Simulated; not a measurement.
# F5Zn2Rb, PBE: a self-consistent calculation at fixed positions

Program: an electronic-structure code (development build), plane waves with its own PAW datasets. The cell is a known structure type with other elements put in, at an estimated volume, with no exact symmetry. It was generated, and needn't be a real material.

## Input

Lengths are in Å, energies in eV and positions fractional. Keys for the starting density, mixing and convergence are left out.

```yaml
crystal:
  lattice:
    - [4.081065, 2.409573, 0.0]
    - [4.11892, -2.409573, 0.0]
    - [0.109754, -0.035359, -6.287652]
  atoms:
    - { symbol: F, position: [0.323, 0.315, 0.2] }
    - { symbol: F, position: [0.584, 0.916, 0.475] }
    - { symbol: Zn, position: [0.695, 0.605, 0.587] }
    - { symbol: F, position: [0.661, 0.673, 0.825] }
    - { symbol: F, position: [0.034, 0.366, 0.533] }
    - { symbol: Zn, position: [0.36, 0.26, 0.437] }
    - { symbol: F, position: [0.47, 0.48, 0.53] }
    - { symbol: Rb, position: [0.0, 0.0, 0.0] }
kpoints:
  mp_grid: { grid: [4, 4, 3], shift: [0.0, 0.5, 0.0] }
magnetization:
  spin_polarized: false
scf:
  occupations: { method: fermi_dirac }
  lower_state_search: "off"
hamiltonian:
  pseudopotentials: { kind: paw }
  xc: pbe
basis:
  ecutwfc: 420
```

## Result

- Free energy: -13929.9786 eV per cell, -1741.2473 eV per atom (its zero depends on the PAW datasets)
- Energy extrapolated to zero smearing: -13929.9786 eV per cell
- Valence electrons: 68
- k-points at the start of the run: 24
- Spin: not polarised

Electrons near each atom are the smooth valence density's integral over a sphere (radii in Å: F 0.96, Zn 1.40, Rb 1.40). The spheres may overlap, only waves up to 11 Å⁻¹ are summed, and the values aren't ionic charges.

| Atom | Electrons |
|---|---|
| F 1 | 6.99 |
| F 2 | 7.38 |
| Zn 3 | 19.07 |
| F 4 | 6.97 |
| F 5 | 7.34 |
| Zn 6 | 19.15 |
| F 7 | 7.31 |
| Rb 8 | 7.43 |

Long-wave Fourier components of the smooth valence density, as its integral over the cell times exp(-iG·r), in electrons:

| h k l | d, Å | Re | Im |
|---|---|---|---|
| 0 0 1 | 6.288 | -26.4 | 2.62 |
| 0 1 0 | 4.169 | -12.9 | -6.23 |
| 1 0 0 | 4.141 | -15.3 | 1.98 |
| 1 1 0 | 4.099 | -16.9 | -4.94 |
| 0 1 1 | 3.497 | -0.60 | -0.01 |
| 1 0 1 | 3.464 | -0.07 | 0.40 |
| 1 1 1 | 3.462 | 31.9 | 5.38 |
| 0 1 -1 | 3.453 | 28.7 | 12.8 |
| 1 0 -1 | 3.452 | 31.3 | -2.05 |
| 1 1 -1 | 3.407 | -0.39 | -0.77 |
| 0 0 2 | 3.144 | 22.5 | -2.91 |
| 0 1 2 | 2.527 | 0.29 | 5.12 |
| 1 1 2 | 2.516 | -6.78 | -5.12 |
| 1 0 2 | 2.509 | 0.65 | -2.63 |

This state isn't known to be the ground state.
